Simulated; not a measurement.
# WSe2, r2SCAN: a self-consistent calculation at fixed positions

Program: an electronic-structure code (development build), plane waves with its own PAW datasets. The cell is a known structure type with other elements put in, at an estimated volume. It was generated, and needn't be a real material.

## Input

Lengths are in Å, energies in eV and positions fractional. Keys for the starting density, mixing and convergence are left out.

```yaml
crystal:
  lattice:
    - [3.31979, 0.0, 0.0]
    - [-1.659895, 2.875025, 0.0]
    - [0.0, -1.91668, 6.479089]
  atoms:
    - { symbol: W, position: [0.0, 0.0, 0.0] }
    - { symbol: Se, position: [0.2497, 0.4994, 0.7491] }
    - { symbol: Se, position: [0.419, 0.838, 0.257] }
kpoints:
  mp_grid: { grid: [6, 6, 3], shift: [0.0, 0.5, 0.5] }
magnetization:
  spin_polarized: false
scf:
  occupations: { method: fermi_dirac, width: 0.0472 }
  lower_state_search: "off"
hamiltonian:
  pseudopotentials: { kind: paw }
  xc: r2scan
basis:
  ecutwfc: 500
```

## Result

- Free energy: -21355.3596 eV per cell, -7118.4532 eV per atom (its zero depends on the PAW datasets)
- Energy extrapolated to zero smearing: -21355.3596 eV per cell
- Valence electrons: 46
- k-points at the start of the run: 33
- Spin: not polarised

Electrons near each atom are the smooth valence density's integral over a sphere (radii in Å: W 1.40, Se 1.40). The spheres may overlap, only waves up to 11 Å⁻¹ are summed, and the values aren't ionic charges.

| Atom | Electrons |
|---|---|
| W 1 | 12.58 |
| Se 2 | 15.31 |
| Se 3 | 15.26 |

Long-wave Fourier components of the smooth valence density, as its integral over the cell times exp(-iG·r), in electrons:

| h k l | d, Å | Re | Im |
|---|---|---|---|
| 0 0 1 | 6.479 | 11.2 | 0.01 |
| 0 0 2 | 3.240 | -14.8 | 0.87 |
| 0 1 -1 | 2.844 | -2.27 | 15.7 |
| 1 0 0 | 2.844 | -2.27 | -15.7 |
| 1 -1 0 | 2.844 | -2.27 | 15.7 |
| 0 1 0 | 2.757 | 1.72 | 8.71 |
| 1 0 -1 | 2.757 | 1.72 | -8.71 |
| 1 -1 1 | 2.757 | 1.72 | 8.71 |
| 0 1 -2 | 2.474 | 10.9 | -8.57 |
| 1 0 1 | 2.474 | 10.9 | 8.56 |
| 1 -1 -1 | 2.474 | 10.9 | -8.56 |
| 0 1 1 | 2.312 | 12.5 | -14.0 |
| 1 0 -2 | 2.312 | 12.5 | 14.0 |
| 1 -1 2 | 2.312 | 12.5 | -14.0 |

This state isn't known to be the ground state.
